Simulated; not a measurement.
# C6Cl2Pb2, PBE: a self-consistent calculation at fixed positions

Program: an electronic-structure code (development build), plane waves with its own PAW datasets. The cell is a known structure type with other elements put in, then strained and with its atoms displaced. It was generated, and needn't be a real material.

## Input

Lengths are in Å, energies in eV and positions fractional. Keys for the starting density, mixing and convergence are left out.

```yaml
crystal:
  lattice:
    - [3.078213, 3.020641, 0.049554]
    - [2.941945, -2.882755, 0.029823]
    - [0.745193, -0.011591, -9.377948]
  atoms:
    - { symbol: C, position: [0.636357, 0.364609, 0.501668] }
    - { symbol: C, position: [0.368656, 0.633153, 0.496973] }
    - { symbol: Cl, position: [0.26468, 0.274042, 0.886816] }
    - { symbol: Cl, position: [0.729963, 0.734224, 0.117534] }
    - { symbol: C, position: [0.790086, 0.327352, 0.611587] }
    - { symbol: C, position: [0.677825, 0.203935, 0.390608] }
    - { symbol: C, position: [0.207817, 0.669743, 0.387737] }
    - { symbol: C, position: [0.340658, 0.779729, 0.611179] }
    - { symbol: Pb, position: [0.778169, 0.780285, 0.777552] }
    - { symbol: Pb, position: [0.230788, 0.217596, 0.227187] }
kpoints:
  mp_grid: { grid: [4, 5, 2], shift: [0.0, 0.5, 0.0] }
magnetization:
  spin_polarized: false
scf:
  occupations: { method: fermi_dirac }
  lower_state_search: "off"
hamiltonian:
  pseudopotentials: { kind: paw }
  xc: pbe
basis:
  ecutwfc: 420
```

## Result

- Free energy: -27464.0267 eV per cell, -2746.4027 eV per atom (its zero depends on the PAW datasets)
- Energy extrapolated to zero smearing: -27463.9401 eV per cell
- Valence electrons: 66
- k-points at the start of the run: 22
- Spin: not polarised

Electrons near each atom are the smooth valence density's integral over a sphere (radii in Å: C 1.06, Cl 1.28, Pb 1.40). The spheres may overlap, only waves up to 11 Å⁻¹ are summed, and the values aren't ionic charges.

| Atom | Electrons |
|---|---|
| C 1 | 5.19 |
| C 2 | 5.18 |
| Cl 3 | 6.15 |
| Cl 4 | 6.15 |
| C 5 | 4.09 |
| C 6 | 4.03 |
| C 7 | 4.07 |
| C 8 | 4.05 |
| Pb 9 | 11.83 |
| Pb 10 | 11.83 |

Long-wave Fourier components of the smooth valence density, as its integral over the cell times exp(-iG·r), in electrons:

| h k l | d, Å | Re | Im |
|---|---|---|---|
| 0 0 1 | 9.387 | -5.16 | -0.21 |
| 0 0 2 | 4.693 | -10.1 | 0.60 |
| 1 0 0 | 4.308 | -3.49 | 0.15 |
| 0 1 0 | 4.113 | -2.69 | 0.09 |
| 1 0 1 | 3.981 | -7.94 | 0.35 |
| 1 0 -1 | 3.853 | 16.6 | -0.46 |
| 0 1 1 | 3.838 | -7.38 | -0.18 |
| 0 1 -1 | 3.701 | 15.8 | 0.61 |
| 1 0 2 | 3.244 | -2.58 | 0.75 |
| 0 1 2 | 3.172 | -3.57 | -0.13 |
| 0 0 3 | 3.129 | -11.0 | 0.40 |
| 1 0 -2 | 3.107 | -8.83 | -0.43 |
| 0 1 -2 | 3.020 | -8.85 | -0.20 |
| 1 1 0 | 3.001 | -9.46 | 0.36 |

This state isn't known to be the ground state.
